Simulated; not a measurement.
# Gd2P2C3, r2SCAN: a self-consistent calculation at fixed positions

Program: an electronic-structure code (development build), plane waves with its own PAW datasets. The cell is disordered. It was generated, and needn't be a real material.

## Input

Lengths are in Å, energies in eV and positions fractional. Keys for the starting density, mixing and convergence are left out.

```yaml
crystal:
  lattice:
    - [4.660445, -0.038769, -1.037765]
    - [0.026109, 4.848581, -0.176911]
    - [-1.079459, -0.533778, 5.521968]
  atoms:
    - { symbol: Gd, position: [0.452368, 0.459263, 0.482853] }
    - { symbol: Gd, position: [0.75264, 0.177596, 0.056257] }
    - { symbol: P, position: [0.175378, 0.889049, 0.865279] }
    - { symbol: P, position: [0.171447, 0.412761, 0.837973] }
    - { symbol: C, position: [0.090509, 0.078218, 0.534553] }
    - { symbol: C, position: [0.87073, 0.659308, 0.948116] }
    - { symbol: C, position: [0.740297, 0.956422, 0.589075] }
kpoints:
  mp_grid: { grid: [4, 4, 4], shift: [0.0, 0.5, 0.5] }
magnetization:
  spin_polarized: false
scf:
  occupations: { method: gaussian, width: 0.1077 }
  lower_state_search: standard
hamiltonian:
  pseudopotentials: { kind: paw }
  xc: r2scan
basis:
  ecutwfc: 500
```

## Result

- Free energy: -20944.6938 eV per cell, -2992.0991 eV per atom (its zero depends on the PAW datasets)
- Energy extrapolated to zero smearing: -20944.6795 eV per cell
- Valence electrons: 58
- k-points at the start of the run: 32
- Spin: not polarised

Electrons near each atom are the smooth valence density's integral over a sphere (radii in Å: Gd 1.40, P 1.39, C 1.06). The spheres may overlap, only waves up to 11 Å⁻¹ are summed, and the values aren't ionic charges.

| Atom | Electrons |
|---|---|
| Gd 1 | 15.84 |
| Gd 2 | 15.94 |
| P 3 | 4.92 |
| P 4 | 4.85 |
| C 5 | 3.52 |
| C 6 | 3.54 |
| C 7 | 3.47 |

Long-wave Fourier components of the smooth valence density, as its integral over the cell times exp(-iG·r), in electrons:

| h k l | d, Å | Re | Im |
|---|---|---|---|
| 0 0 1 | 5.133 | 0.48 | 2.59 |
| 0 1 0 | 4.804 | -3.41 | -13.7 |
| 1 0 0 | 4.374 | -5.46 | 7.89 |
| 1 0 -1 | 4.283 | 7.82 | 9.95 |
| 0 1 -1 | 3.783 | 16.0 | -4.42 |
| 1 -1 0 | 3.321 | 4.68 | 5.58 |
| 1 1 -1 | 3.308 | -3.46 | 4.84 |
| 0 1 1 | 3.284 | 5.43 | -3.49 |
| 1 1 0 | 3.154 | 17.2 | 11.2 |
| 1 -1 -1 | 3.096 | -23.2 | -2.93 |
| 1 0 1 | 2.818 | 14.0 | 14.1 |
| 1 0 -2 | 2.745 | -16.5 | 6.91 |
| 0 0 2 | 2.567 | 19.4 | -3.12 |
| 1 -1 1 | 2.557 | -17.5 | 2.43 |

This state isn't known to be the ground state.
